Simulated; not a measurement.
# I2O8Rb2, PBE: a self-consistent calculation at fixed positions

Program: an electronic-structure code (development build), plane waves with its own PAW datasets. The cell is strained, with displaced atoms. It was generated, and needn't be a real material.

## Input

Lengths are in Å, energies in eV and positions fractional. Keys for the starting density, mixing and convergence are left out.

```yaml
crystal:
  lattice:
    - [0.006148, 6.085728, 0.012861]
    - [6.06429, 0.006148, 0.001566]
    - [3.033493, 3.031771, -6.65349]
  atoms:
    - { symbol: I, position: [0.849242, 0.629087, 0.770923] }
    - { symbol: I, position: [0.142025, 0.394171, 0.253187] }
    - { symbol: O, position: [0.271203, 0.172237, 0.417215] }
    - { symbol: O, position: [0.671037, 0.326331, 0.917223] }
    - { symbol: O, position: [0.835812, 0.422336, 0.399616] }
    - { symbol: O, position: [0.93631, 0.783551, 0.876236] }
    - { symbol: O, position: [0.756622, 0.828797, 0.594139] }
    - { symbol: O, position: [0.313409, 0.679034, 0.10367] }
    - { symbol: O, position: [0.153231, 0.584135, 0.599832] }
    - { symbol: O, position: [0.101664, 0.238967, 0.07182] }
    - { symbol: Rb, position: [0.373559, 0.118858, 0.775169] }
    - { symbol: Rb, position: [0.641018, 0.883184, 0.241338] }
kpoints:
  mp_grid: { grid: [3, 3, 3], shift: [0.0, 0.5, 0.0] }
magnetization:
  spin_polarized: false
scf:
  occupations: { method: fermi_dirac }
  lower_state_search: "off"
hamiltonian:
  pseudopotentials: { kind: paw }
  xc: pbe
basis:
  ecutwfc: 420
```

## Result

- Free energy: -26086.2616 eV per cell, -2173.8551 eV per atom (its zero depends on the PAW datasets)
- Energy extrapolated to zero smearing: -26086.2605 eV per cell
- Valence electrons: 100
- k-points at the start of the run: 14
- Spin: not polarised

Electrons near each atom are the smooth valence density's integral over a sphere (radii in Å: I 1.40, O 0.95, Rb 1.40). The spheres may overlap, only waves up to 11 Å⁻¹ are summed, and the values aren't ionic charges.

| Atom | Electrons |
|---|---|
| I 1 | 16.82 |
| I 2 | 16.11 |
| O 3 | 5.56 |
| O 4 | 5.65 |
| O 5 | 5.63 |
| O 6 | 5.84 |
| O 7 | 5.74 |
| O 8 | 5.76 |
| O 9 | 5.57 |
| O 10 | 5.46 |
| Rb 11 | 7.46 |
| Rb 12 | 7.44 |

Long-wave Fourier components of the smooth valence density, as the integral over the cell of the density times exp(-iG·r), in electrons:

| h k l | d, Å | Re | Im |
|---|---|---|---|
| 0 0 1 | 6.661 | 2.86 | 1.06 |
| 1 0 0 | 5.544 | 18.1 | -0.34 |
| 1 0 1 | 5.527 | -21.4 | 1.18 |
| 0 1 0 | 5.520 | -18.1 | 1.51 |
| 0 1 1 | 5.518 | -17.9 | 1.84 |
| 1 1 1 | 4.300 | 2.94 | -1.27 |
| 1 -1 0 | 4.291 | 1.91 | -1.78 |
| 1 1 0 | 3.618 | -35.4 | 3.44 |
| 1 -1 -1 | 3.612 | -35.4 | -4.57 |
| 1 1 2 | 3.607 | 35.0 | -7.39 |
| 1 -1 1 | 3.603 | 35.4 | 2.07 |
| 1 0 -1 | 3.594 | 17.1 | -1.33 |
| 0 1 -1 | 3.584 | 16.4 | -2.42 |
| 0 1 2 | 3.582 | 18.0 | -6.52 |

This state isn't known to be the ground state.
